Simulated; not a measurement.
# P2Li2Be2, PBE: a self-consistent calculation at fixed positions

Program: an electronic-structure code (development build), plane waves with its own PAW datasets. The cell is a known structure type with other elements put in, at an estimated volume. It was generated, and needn't be a real material.

## Input

Lengths are in Å, energies in eV and positions fractional. Keys for the starting density, mixing and convergence are left out.

```yaml
crystal:
  lattice:
    - [3.612994, 0.0, 0.0]
    - [0.0, 3.612994, 0.0]
    - [0.0, 0.0, 5.993388]
  atoms:
    - { symbol: P, position: [0.0, 0.5, 0.7783] }
    - { symbol: P, position: [0.5, 0.0, 0.2217] }
    - { symbol: Li, position: [0.0, 0.5, 0.353] }
    - { symbol: Li, position: [0.5, 0.0, 0.647] }
    - { symbol: Be, position: [0.0, 0.0, 0.0] }
    - { symbol: Be, position: [0.5, 0.5, 0.0] }
kpoints:
  mp_grid: { grid: [5, 5, 3], shift: [0.5, 0.5, 0.5] }
magnetization:
  spin_polarized: false
scf:
  occupations: { method: gaussian, width: 0.0149 }
  lower_state_search: "off"
hamiltonian:
  pseudopotentials: { kind: paw }
  xc: pbe
basis:
  ecutwfc: 420
```

## Result

- Free energy: -2109.8842 eV per cell, -351.6474 eV per atom (its zero depends on the PAW datasets)
- Energy extrapolated to zero smearing: -2109.8842 eV per cell
- Valence electrons: 20
- k-points at the start of the run: 12
- Spin: not polarised

Electrons near each atom are the smooth valence density's integral over a sphere (radii in Å: P 1.39, Li 1.40, Be 1.31). The spheres may overlap, only waves up to 11 Å⁻¹ are summed, and the values aren't ionic charges.

| Atom | Electrons |
|---|---|
| P 1 | 4.75 |
| P 2 | 4.75 |
| Li 3 | 2.79 |
| Li 4 | 2.79 |
| Be 5 | 2.19 |
| Be 6 | 2.19 |

Long-wave Fourier components of the smooth valence density, as its integral over the cell times exp(-iG·r), in electrons:

| h k l | d, Å | Re | Im |
|---|---|---|---|
| 0 0 1 | 5.993 | 1.27 | 0.00 |
| 0 1 1 | 3.094 | 0.00 | -0.91 |
| 0 1 -1 | 3.094 | 0.00 | 0.91 |
| 1 0 1 | 3.094 | 0.00 | 0.91 |
| 1 0 -1 | 3.094 | 0.00 | -0.91 |
| 0 0 2 | 2.997 | -3.33 | 0.00 |
| 1 1 0 | 2.555 | -5.09 | 0.00 |
| 1 -1 0 | 2.555 | -5.09 | 0.00 |
| 1 1 1 | 2.350 | 2.12 | 0.00 |
| 1 1 -1 | 2.350 | 2.12 | 0.00 |
| 1 -1 1 | 2.350 | 2.12 | 0.00 |
| 1 -1 -1 | 2.350 | 2.12 | 0.00 |
| 0 1 2 | 2.307 | 0.00 | -3.67 |
| 0 1 -2 | 2.307 | 0.00 | 3.67 |

This state isn't known to be the ground state.
